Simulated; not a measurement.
# Cd2F4, PBE: a self-consistent calculation at fixed positions

Program: an electronic-structure code (development build), plane waves with its own PAW datasets. The cell is strained, with displaced atoms. It was generated, and needn't be a real material.

## Input

Lengths are in Å, energies in eV and positions fractional. Keys for the starting density, mixing and convergence are left out.

```yaml
crystal:
  lattice:
    - [-2.785262, -0.056584, 2.765572]
    - [2.721966, -0.034346, 2.702276]
    - [0.022238, 5.457896, -0.09093]
  atoms:
    - { symbol: Cd, position: [0.993297, 0.003615, 0.997671] }
    - { symbol: Cd, position: [0.504398, 0.514839, 0.515892] }
    - { symbol: F, position: [0.999925, 0.464581, 0.255505] }
    - { symbol: F, position: [0.502572, 0.003679, 0.759784] }
    - { symbol: F, position: [0.016629, 0.499755, 0.746792] }
    - { symbol: F, position: [0.517755, 0.984598, 0.239567] }
kpoints:
  mp_grid: { grid: [5, 5, 4], shift: [0.5, 0.0, 0.0] }
magnetization:
  spin_polarized: false
scf:
  occupations: { method: fermi_dirac }
  lower_state_search: "off"
hamiltonian:
  pseudopotentials: { kind: paw }
  xc: pbe
basis:
  ecutwfc: 420
```

## Result

- Free energy: -19744.2132 eV per cell, -3290.7022 eV per atom (its zero depends on the PAW datasets)
- Energy extrapolated to zero smearing: -19744.2132 eV per cell
- Valence electrons: 68
- k-points at the start of the run: 51
- Spin: not polarised

Electrons near each atom are the smooth valence density's integral over a sphere (radii in Å: Cd 1.40, F 0.96). The spheres may overlap, only waves up to 11 Å⁻¹ are summed, and the values aren't ionic charges.

| Atom | Electrons |
|---|---|
| Cd 1 | 18.51 |
| Cd 2 | 18.47 |
| F 3 | 6.68 |
| F 4 | 6.70 |
| F 5 | 6.69 |
| F 6 | 6.68 |

Long-wave Fourier components of the smooth valence density, as its integral over the cell times exp(-iG·r), in electrons:

| h k l | d, Å | Re | Im |
|---|---|---|---|
| 0 0 1 | 5.455 | 0.57 | 1.93 |
| 1 0 0 | 3.924 | 0.00 | 1.22 |
| 0 1 0 | 3.835 | 0.19 | 0.17 |
| 1 0 -1 | 3.230 | 25.9 | 1.51 |
| 0 1 -1 | 3.164 | 29.4 | -0.23 |
| 1 0 1 | 3.142 | 27.6 | -0.98 |
| 0 1 1 | 3.111 | 27.7 | -2.78 |
| 1 -1 0 | 2.753 | 4.61 | 4.42 |
| 1 1 0 | 2.732 | 4.42 | -1.62 |
| 0 0 2 | 2.728 | 4.19 | -2.03 |
| 1 1 -1 | 2.476 | 1.35 | 0.44 |
| 1 -1 -1 | 2.465 | -1.79 | -1.12 |
| 1 -1 1 | 2.450 | 1.21 | 1.13 |
| 1 1 1 | 2.411 | -1.73 | 2.85 |

This state isn't known to be the ground state.
